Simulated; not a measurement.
# V2O6Sr2, r2SCAN: a self-consistent calculation at fixed positions

Program: an electronic-structure code (development build), plane waves with its own PAW datasets. The cell is a known structure type with other elements put in, at an estimated volume. It was generated, and needn't be a real material.

## Input

Lengths are in Å, energies in eV and positions fractional. Keys for the starting density, mixing and convergence are left out.

```yaml
crystal:
  lattice:
    - [3.91117961, 0.0, 0.0]
    - [0.0, 3.91117961, 0.0]
    - [0.0, 0.0, 7.82235921]
  atoms:
    - { symbol: V, position: [0.0, 0.0, 0.0], spin: 1.0 }
    - { symbol: V, position: [0.0, 0.0, 0.5], spin: -1.0 }
    - { symbol: O, position: [0.5, 0.0, 0.0] }
    - { symbol: O, position: [0.5, 0.0, 0.5] }
    - { symbol: O, position: [0.0, 0.5, 0.0] }
    - { symbol: O, position: [0.0, 0.5, 0.5] }
    - { symbol: O, position: [0.0, 0.0, 0.25] }
    - { symbol: O, position: [0.0, 0.0, 0.75] }
    - { symbol: Sr, position: [0.5, 0.5, 0.25] }
    - { symbol: Sr, position: [0.5, 0.5, 0.75] }
kpoints:
  mp_grid: { grid: [5, 5, 3], shift: [0.5, 0.5, 0.5] }
magnetization:
  spin_polarized: true
scf:
  occupations: { method: fermi_dirac, width: 0.01 }
hamiltonian:
  pseudopotentials: { kind: paw }
  xc: r2scan
basis:
  ecutwfc: 500
```

## Result

- Free energy: -16370.4347 eV per cell, -1637.0435 eV per atom (its zero depends on the PAW datasets)
- Energy extrapolated to zero smearing: -16370.4335 eV per cell
- Valence electrons: 82
- k-points at the start of the run: 12
- Spin: collinear
- Total spin moment of the cell: about 0.0 μB

Electrons near each atom are the smooth valence density's integral over a sphere (radii in Å: V 1.40, O 0.95, Sr 1.40). The spheres may overlap, only waves up to 11 Å⁻¹ are summed, and the values aren't ionic charges. The spin moments are the program's own, from other spheres that don't overlap.

| Atom | Electrons | Spin moment, μB |
|---|---|---|
| V 1 | 13.11 | 0.73 |
| V 2 | 13.11 | -0.73 |
| O 3 | 5.73 | -0.05 |
| O 4 | 5.73 | 0.05 |
| O 5 | 5.73 | -0.05 |
| O 6 | 5.73 | 0.05 |
| O 7 | 5.74 | 0.00 |
| O 8 | 5.74 | 0.00 |
| Sr 9 | 8.03 | 0.00 |
| Sr 10 | 8.03 | 0.00 |

Long-wave Fourier components of the smooth valence density, as its integral over the cell times exp(-iG·r), in electrons:

| h k l | d, Å | Re | Im |
|---|---|---|---|
| 0 1 0 | 3.911 | 17.4 | 0.00 |
| 1 0 0 | 3.911 | 17.4 | 0.00 |
| 0 0 2 | 3.911 | 17.2 | 0.00 |
| 1 1 0 | 2.766 | 15.2 | 0.00 |
| 1 -1 0 | 2.766 | 15.2 | 0.00 |
| 0 1 2 | 2.766 | 15.1 | 0.00 |
| 0 1 -2 | 2.766 | 15.1 | 0.00 |
| 1 0 2 | 2.766 | 15.1 | 0.00 |
| 1 0 -2 | 2.766 | 15.1 | 0.00 |
| 1 1 2 | 2.258 | -14.5 | 0.00 |
| 1 1 -2 | 2.258 | -14.5 | 0.00 |
| 1 -1 2 | 2.258 | -14.5 | 0.00 |
| 1 -1 -2 | 2.258 | -14.5 | 0.00 |
| 0 2 0 | 1.956 | 32.9 | 0.00 |

This state isn't known to be the ground state.
